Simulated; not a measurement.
# CaAl2Ge2, r2SCAN: a self-consistent calculation at fixed positions

Program: an electronic-structure code (development build), plane waves with its own PAW datasets. The cell matches entry 8101147 of the Crystallography Open Database, at 1.028 times its volume per atom.

## Input

Lengths are in Å, energies in eV and positions fractional. Keys for the starting density, mixing and convergence are left out.

```yaml
crystal:
  lattice:
    - [4.213771, 0.0, 0.0]
    - [-2.106886, 3.649237, 0.0]
    - [0.0, 0.0, 7.241785]
  atoms:
    - { symbol: Ca, position: [0.0, 0.0, 0.0] }
    - { symbol: Al, position: [0.3333, 0.6667, 0.6293] }
    - { symbol: Al, position: [0.6667, 0.3333, 0.3707] }
    - { symbol: Ge, position: [0.3333, 0.6667, 0.26217] }
    - { symbol: Ge, position: [0.6667, 0.3333, 0.73783] }
kpoints:
  mp_grid: { grid: [5, 5, 3], shift: [0.0, 0.0, 0.0] }
magnetization:
  spin_polarized: false
scf:
  occupations: { method: fermi_dirac, width: 0.0854 }
  lower_state_search: "off"
hamiltonian:
  pseudopotentials: { kind: paw }
  xc: r2scan
basis:
  ecutwfc: 500
```

## Result

- Free energy: -11510.6316 eV per cell, -2302.1263 eV per atom (its zero depends on the PAW datasets)
- Energy extrapolated to zero smearing: -11510.6244 eV per cell
- Valence electrons: 44
- k-points at the start of the run: 24
- Spin: not polarised

Electrons near each atom are the smooth valence density's integral over a sphere (radii in Å: Ca 1.40, Al 1.40, Ge 1.40). The spheres may overlap, only waves up to 11 Å⁻¹ are summed, and the values aren't ionic charges.

| Atom | Electrons |
|---|---|
| Ca 1 | 8.43 |
| Al 2 | 2.06 |
| Al 3 | 2.06 |
| Ge 4 | 13.22 |
| Ge 5 | 13.22 |

Long-wave Fourier components of the smooth valence density, as its integral over the cell times exp(-iG·r), in electrons:

| h k l | d, Å | Re | Im |
|---|---|---|---|
| 0 0 1 | 7.242 | 3.65 | 0.00 |
| 0 1 0 | 3.649 | -5.31 | 0.00 |
| 1 0 0 | 3.649 | -5.31 | 0.00 |
| 1 -1 0 | 3.649 | -5.32 | 0.00 |
| 0 0 2 | 3.621 | -15.0 | 0.00 |
| 0 1 1 | 3.259 | 24.0 | 0.00 |
| 0 1 -1 | 3.259 | -9.67 | 0.00 |
| 1 0 1 | 3.259 | -9.67 | 0.00 |
| 1 0 -1 | 3.259 | 24.0 | 0.00 |
| 1 -1 1 | 3.259 | 24.0 | 0.00 |
| 1 -1 -1 | 3.259 | -9.66 | 0.00 |
| 0 1 2 | 2.570 | 11.5 | 0.00 |
| 0 1 -2 | 2.570 | 15.6 | 0.00 |
| 1 0 2 | 2.570 | 15.6 | 0.00 |

This state isn't known to be the ground state.
